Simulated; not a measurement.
# Ba2HIrO6, a composed functional: a self-consistent calculation at fixed positions

Program: an electronic-structure code (development build), plane waves with its own PAW datasets. The cell is a known structure type with other elements put in, then strained and with its atoms displaced. It was generated, and needn't be a real material.

## Input

Lengths are in Å, energies in eV and positions fractional. Keys for the starting density, mixing and convergence are left out.

```yaml
crystal:
  lattice:
    - [-0.003874, 4.047693, 3.992476]
    - [4.00859, 0.014199, 3.974404]
    - [3.996904, 4.017935, 0.025885]
  atoms:
    - { symbol: Ba, position: [0.248459, 0.25748, 0.239242] }
    - { symbol: Ba, position: [0.670536, 0.785783, 0.794595] }
    - { symbol: H, position: [0.996043, 0.984906, 0.002299] }
    - { symbol: Ir, position: [0.489708, 0.459196, 0.523268] }
    - { symbol: O, position: [0.771888, 0.249284, 0.189805] }
    - { symbol: O, position: [0.228707, 0.731025, 0.238215] }
    - { symbol: O, position: [0.300601, 0.782203, 0.694427] }
    - { symbol: O, position: [0.815404, 0.199818, 0.709879] }
    - { symbol: O, position: [0.241849, 0.23243, 0.759651] }
    - { symbol: O, position: [0.777262, 0.780047, 0.198536] }
kpoints:
  mp_grid: { grid: [4, 4, 4], shift: [0.0, 0.5, 0.5] }
magnetization:
  spin_polarized: false
scf:
  occupations: { method: fermi_dirac }
  lower_state_search: "off"
hamiltonian:
  pseudopotentials: { kind: paw }
  xc: { exchange: { rpbe: 0.3, pbe: 0.7 }, correlation: lyp }
basis:
  ecutwfc: 420
```

## Result

- Free energy: -27242.8551 eV per cell, -2724.2855 eV per atom (its zero depends on the PAW datasets)
- Energy extrapolated to zero smearing: -27242.7244 eV per cell
- Valence electrons: 74
- k-points at the start of the run: 32
- Spin: not polarised

Electrons near each atom are the smooth valence density's integral over a sphere (radii in Å: Ba 1.40, H 0.66, Ir 1.40, O 0.95). The spheres may overlap, only waves up to 11 Å⁻¹ are summed, and the values aren't ionic charges.

| Atom | Electrons |
|---|---|
| Ba 1 | 7.46 |
| Ba 2 | 7.53 |
| H 3 | 0.35 |
| Ir 4 | 15.96 |
| O 5 | 5.47 |
| O 6 | 5.52 |
| O 7 | 5.55 |
| O 8 | 5.52 |
| O 9 | 5.63 |
| O 10 | 5.46 |

Long-wave Fourier components of the smooth valence density, as its integral over the cell times exp(-iG·r), in electrons:

| h k l | d, Å | Re | Im |
|---|---|---|---|
| 1 0 0 | 4.639 | -12.1 | -1.74 |
| 1 1 1 | 4.633 | -8.55 | -1.87 |
| 0 1 0 | 4.611 | -7.12 | -3.23 |
| 0 0 1 | 4.593 | -8.85 | 1.73 |
| 1 0 1 | 4.026 | 12.3 | -0.70 |
| 0 1 1 | 4.005 | 12.4 | 5.84 |
| 1 1 0 | 3.970 | 11.5 | 1.25 |
| 1 -1 0 | 2.845 | 7.42 | 4.17 |
| 2 1 1 | 2.842 | 6.79 | 1.72 |
| 1 1 2 | 2.834 | 8.41 | -5.54 |
| 1 2 1 | 2.822 | 5.91 | 7.54 |
| 1 0 -1 | 2.817 | 7.15 | 7.88 |
| 0 1 -1 | 2.811 | 5.93 | 0.60 |
| 2 0 1 | 2.433 | -10.7 | 1.16 |

This state isn't known to be the ground state.
